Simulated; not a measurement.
# K2Cu2O4, r2SCAN: a self-consistent calculation at fixed positions

Program: an electronic-structure code (development build), plane waves with its own PAW datasets. The cell is a slab in vacuum. It was generated, and needn't be a real material.

## Input

Lengths are in Å, energies in eV and positions fractional. Keys for the starting density, mixing and convergence are left out.

```yaml
crystal:
  lattice:
    - [8.503452, 0.0, 0.0]
    - [-0.007387, -5.2442, 0.0]
    - [0.0, 0.0, 19.23874447]
  atoms:
    - { symbol: K, position: [0.294102, 0.72431, 0.46688476], spin: 0.0 }
    - { symbol: K, position: [0.565894, 0.267559, 0.44181677], spin: 0.0 }
    - { symbol: Cu, position: [0.936548, 0.734156, 0.45703817], spin: 1.0 }
    - { symbol: Cu, position: [0.916837, 0.291672, 0.4565164], spin: 1.0 }
    - { symbol: O, position: [0.437332, 0.982178, 0.5539479], spin: 0.0 }
    - { symbol: O, position: [0.028673, 0.498931, 0.49565592], spin: 0.0 }
    - { symbol: O, position: [0.019098, 0.001604, 0.50082544], spin: 0.0 }
    - { symbol: O, position: [0.494249, 0.463511, 0.55818323], spin: 0.0 }
kpoints:
  mp_grid: { grid: [2, 4, 1], shift: [0.5, 0.5, 0.0] }
magnetization:
  spin_polarized: true
scf:
  occupations: { method: fermi_dirac }
hamiltonian:
  pseudopotentials: { kind: paw }
  xc: r2scan
efield:
  axis: 3
  dipole_correction: true
  amplitude: 0.215
basis:
  ecutwfc: 500
```

## Result

- Free energy: -18608.0529 eV per cell, -2326.0066 eV per atom (its zero depends on the PAW datasets)
- Energy extrapolated to zero smearing: -18608.0126 eV per cell
- Valence electrons: 80
- k-points at the start of the run: 4
- Spin: collinear
- Total spin moment of the cell: about 3.6 μB

Electrons near each atom are the smooth valence density's integral over a sphere (radii in Å: K 1.40, Cu 1.40, O 0.95). The spheres may overlap, only waves up to 11 Å⁻¹ are summed, and the values aren't ionic charges. The spin moments are the program's own, from other spheres that don't overlap.

| Atom | Electrons | Spin moment, μB |
|---|---|---|
| K 1 | 7.88 | 0.00 |
| K 2 | 7.85 | 0.01 |
| Cu 3 | 19.70 | 0.06 |
| Cu 4 | 19.43 | 0.04 |
| O 5 | 5.21 | 1.42 |
| O 6 | 5.86 | 0.12 |
| O 7 | 5.55 | 0.05 |
| O 8 | 5.19 | 1.46 |

Long-wave Fourier components of the smooth valence density, as its integral over the cell times exp(-iG·r), in electrons:

| h k l | d, Å | Re | Im |
|---|---|---|---|
| 0 0 1 | 19.239 | -76.3 | -10.8 |
| 0 0 2 | 9.619 | 65.9 | 20.2 |
| 1 0 0 | 8.503 | 23.6 | 7.54 |
| 1 0 1 | 7.778 | -18.7 | -16.8 |
| 1 0 -1 | 7.778 | -28.3 | 2.87 |
| 0 0 3 | 6.413 | -50.8 | -27.3 |
| 1 0 2 | 6.371 | 14.2 | 23.9 |
| 1 0 -2 | 6.371 | 31.8 | -13.1 |
| 0 1 0 | 5.244 | -7.91 | -0.27 |
| 1 0 3 | 5.120 | -10.5 | -28.1 |
| 1 0 -3 | 5.120 | -33.5 | 21.8 |
| 0 1 1 | 5.060 | 6.79 | 2.19 |
| 0 1 -1 | 5.060 | 8.21 | -2.37 |
| 0 0 4 | 4.810 | 33.5 | 31.7 |

This state isn't known to be the ground state.
